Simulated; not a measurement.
# MgAlF5, r2SCAN: a self-consistent calculation at fixed positions

Program: an electronic-structure code (development build), plane waves with its own PAW datasets. The cell is strained, with displaced atoms. It was generated, and needn't be a real material.

## Input

Lengths are in Å, energies in eV and positions fractional. Keys for the starting density, mixing and convergence are left out.

```yaml
crystal:
  lattice:
    - [-0.012631, -0.037492, 3.514781]
    - [3.467363, -3.026417, 1.776832]
    - [3.494195, 3.043274, -1.802742]
  atoms:
    - { symbol: Mg, position: [0.033219, 0.990065, 0.026763] }
    - { symbol: Al, position: [0.980183, 0.498714, 0.49903] }
    - { symbol: F, position: [0.97593, 0.757502, 0.734026] }
    - { symbol: F, position: [0.990884, 0.265834, 0.253419] }
    - { symbol: F, position: [0.520125, 0.485453, 0.526652] }
    - { symbol: F, position: [0.727352, 0.790363, 0.201107] }
    - { symbol: F, position: [0.28074, 0.232649, 0.815839] }
kpoints:
  mp_grid: { grid: [6, 4, 4], shift: [0.5, 0.5, 0.0] }
magnetization:
  spin_polarized: false
scf:
  occupations: { method: fermi_dirac }
  lower_state_search: "off"
hamiltonian:
  pseudopotentials: { kind: paw }
  xc: r2scan
basis:
  ecutwfc: 500
```

## Result

- Free energy: -6527.1554 eV per cell, -932.4508 eV per atom (its zero depends on the PAW datasets)
- Energy extrapolated to zero smearing: -6527.1554 eV per cell
- Valence electrons: 48
- k-points at the start of the run: 48
- Spin: not polarised

Electrons near each atom are the smooth valence density's integral over a sphere (radii in Å: Mg 1.40, Al 1.40, F 0.96). The spheres may overlap, only waves up to 11 Å⁻¹ are summed, and the values aren't ionic charges.

| Atom | Electrons |
|---|---|
| Mg 1 | 10.05 |
| Al 2 | 5.99 |
| F 3 | 6.88 |
| F 4 | 6.91 |
| F 5 | 6.90 |
| F 6 | 6.84 |
| F 7 | 6.84 |

Long-wave Fourier components of the smooth valence density, as its integral over the cell times exp(-iG·r), in electrons:

| h k l | d, Å | Re | Im |
|---|---|---|---|
| 0 0 1 | 4.569 | 4.25 | -0.50 |
| 0 1 0 | 4.548 | 2.52 | -0.26 |
| 0 1 1 | 3.481 | 13.6 | -2.28 |
| 1 0 -1 | 3.146 | 1.03 | -0.46 |
| 1 1 0 | 3.128 | 0.14 | -0.23 |
| 1 1 -1 | 3.065 | 9.11 | -0.43 |
| 0 1 -1 | 3.016 | 14.2 | 1.96 |
| 1 0 0 | 3.008 | 11.0 | 0.49 |
| 1 0 -2 | 2.310 | -12.4 | -0.77 |
| 1 2 0 | 2.290 | -9.29 | -0.07 |
| 0 0 2 | 2.284 | -5.72 | -3.56 |
| 1 -1 -1 | 2.280 | -7.36 | -1.65 |
| 0 2 0 | 2.274 | -6.81 | 4.19 |
| 1 1 1 | 2.272 | -10.7 | -1.17 |

This state isn't known to be the ground state.
